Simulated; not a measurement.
# Pt5La, PBE: a self-consistent calculation at fixed positions

Program: an electronic-structure code (development build), plane waves with its own PAW datasets. The cell is a known structure type with other elements put in, at an estimated volume. It was generated, and needn't be a real material.

## Input

Lengths are in Å, energies in eV and positions fractional. Keys for the starting density, mixing and convergence are left out.

```yaml
crystal:
  lattice:
    - [2.754411, 4.770776, 0.0]
    - [-2.754411, 4.770776, 0.0]
    - [0.0, 0.0, 4.282589]
  atoms:
    - { symbol: Pt, position: [0.3333, 0.3334, 0.0] }
    - { symbol: Pt, position: [0.6666, 0.6667, 0.0] }
    - { symbol: La, position: [0.0, 0.0, 0.0] }
    - { symbol: Pt, position: [0.5, 0.5, 0.5] }
    - { symbol: Pt, position: [0.5, 0.0, 0.5] }
    - { symbol: Pt, position: [0.0, 0.5, 0.5] }
kpoints:
  mp_grid: { grid: [4, 4, 4], shift: [0.0, 0.0, 0.0] }
magnetization:
  spin_polarized: false
scf:
  occupations: { method: cold, width: 0.2486 }
  lower_state_search: "off"
hamiltonian:
  pseudopotentials: { kind: paw }
  xc: pbe
basis:
  ecutwfc: 420
```

## Result

- Free energy: -68869.5909 eV per cell, -11478.2651 eV per atom (its zero depends on the PAW datasets)
- Energy extrapolated to zero smearing: -68869.5875 eV per cell
- Valence electrons: 101
- k-points at the start of the run: 21
- Spin: not polarised

Electrons near each atom are the smooth valence density's integral over a sphere (radii in Å: Pt 1.40, La 1.40). The spheres may overlap, only waves up to 11 Å⁻¹ are summed, and the values aren't ionic charges.

| Atom | Electrons |
|---|---|
| Pt 1 | 17.15 |
| Pt 2 | 17.15 |
| La 3 | 8.15 |
| Pt 4 | 17.11 |
| Pt 5 | 17.10 |
| Pt 6 | 17.10 |

Long-wave Fourier components of the smooth valence density, as its integral over the cell times exp(-iG·r), in electrons:

| h k l | d, Å | Re | Im |
|---|---|---|---|
| 0 1 0 | 4.771 | -22.2 | 0.00 |
| 1 0 0 | 4.771 | -22.2 | 0.00 |
| 1 1 0 | 4.771 | -22.1 | 0.00 |
| 0 0 1 | 4.283 | -7.38 | 0.00 |
| 0 1 1 | 3.187 | 4.36 | 0.00 |
| 0 1 -1 | 3.187 | 4.36 | 0.00 |
| 1 0 1 | 3.187 | 4.36 | 0.00 |
| 1 0 -1 | 3.187 | 4.36 | 0.00 |
| 1 1 1 | 3.187 | 4.37 | 0.00 |
| 1 1 -1 | 3.187 | 4.37 | 0.00 |
| 1 -1 0 | 2.754 | 13.1 | 0.01 |
| 1 2 0 | 2.754 | 13.1 | -0.01 |
| 2 1 0 | 2.754 | 13.1 | 0.01 |
| 0 2 0 | 2.385 | 19.1 | 0.01 |

This state isn't known to be the ground state.
